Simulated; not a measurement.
# Zr2Mn, PBE: a self-consistent calculation at fixed positions

Program: an electronic-structure code (development build), plane waves with its own PAW datasets. The cell is a known structure type with other elements put in, then strained and with its atoms displaced. It was generated, and needn't be a real material.

## Input

Lengths are in Å, energies in eV and positions fractional. Keys for the starting density, mixing and convergence are left out.

```yaml
crystal:
  lattice:
    - [0.037178, 3.183937, 0.048456]
    - [3.218475, 0.037178, -0.028584]
    - [1.680672, 1.520974, -5.762192]
  atoms:
    - { symbol: Zr, position: [0.363454, 0.355542, 0.300577] }
    - { symbol: Zr, position: [0.667981, 0.628586, 0.685822] }
    - { symbol: Mn, position: [0.001551, 0.00959, 0.010002] }
kpoints:
  mp_grid: { grid: [6, 6, 3], shift: [0.5, 0.5, 0.0] }
magnetization:
  spin_polarized: false
scf:
  occupations: { method: fermi_dirac }
  lower_state_search: "off"
hamiltonian:
  pseudopotentials: { kind: paw }
  xc: pbe
basis:
  ecutwfc: 420
```

## Result

- Free energy: -12266.1741 eV per cell, -4088.7247 eV per atom (its zero depends on the PAW datasets)
- Energy extrapolated to zero smearing: -12266.0908 eV per cell
- Valence electrons: 39
- k-points at the start of the run: 54
- Spin: not polarised

Electrons near each atom are the smooth valence density's integral over a sphere (radii in Å: Zr 1.40, Mn 1.40). The spheres may overlap, only waves up to 11 Å⁻¹ are summed, and the values aren't ionic charges.

| Atom | Electrons |
|---|---|
| Zr 1 | 10.12 |
| Zr 2 | 10.06 |
| Mn 3 | 14.45 |

Long-wave Fourier components of the smooth valence density, as its integral over the cell times exp(-iG·r), in electrons:

| h k l | d, Å | Re | Im |
|---|---|---|---|
| 0 0 1 | 5.769 | 6.64 | -1.15 |
| 0 1 1 | 3.114 | 4.72 | -1.86 |
| 1 0 0 | 3.092 | 3.60 | 0.59 |
| 0 1 0 | 3.084 | 2.60 | -1.06 |
| 1 0 1 | 3.043 | 3.73 | -0.38 |
| 0 0 2 | 2.885 | 1.59 | -2.01 |
| 0 1 2 | 2.491 | 18.0 | -0.47 |
| 1 0 -1 | 2.490 | 17.9 | -0.76 |
| 0 1 -1 | 2.446 | 17.3 | 0.08 |
| 1 0 2 | 2.415 | 17.3 | -1.31 |
| 1 1 1 | 2.290 | 16.4 | -1.18 |
| 1 -1 0 | 2.236 | 15.9 | -0.71 |
| 1 1 0 | 2.135 | 6.20 | -0.46 |
| 1 1 2 | 2.122 | 4.50 | -1.66 |

This state isn't known to be the ground state.
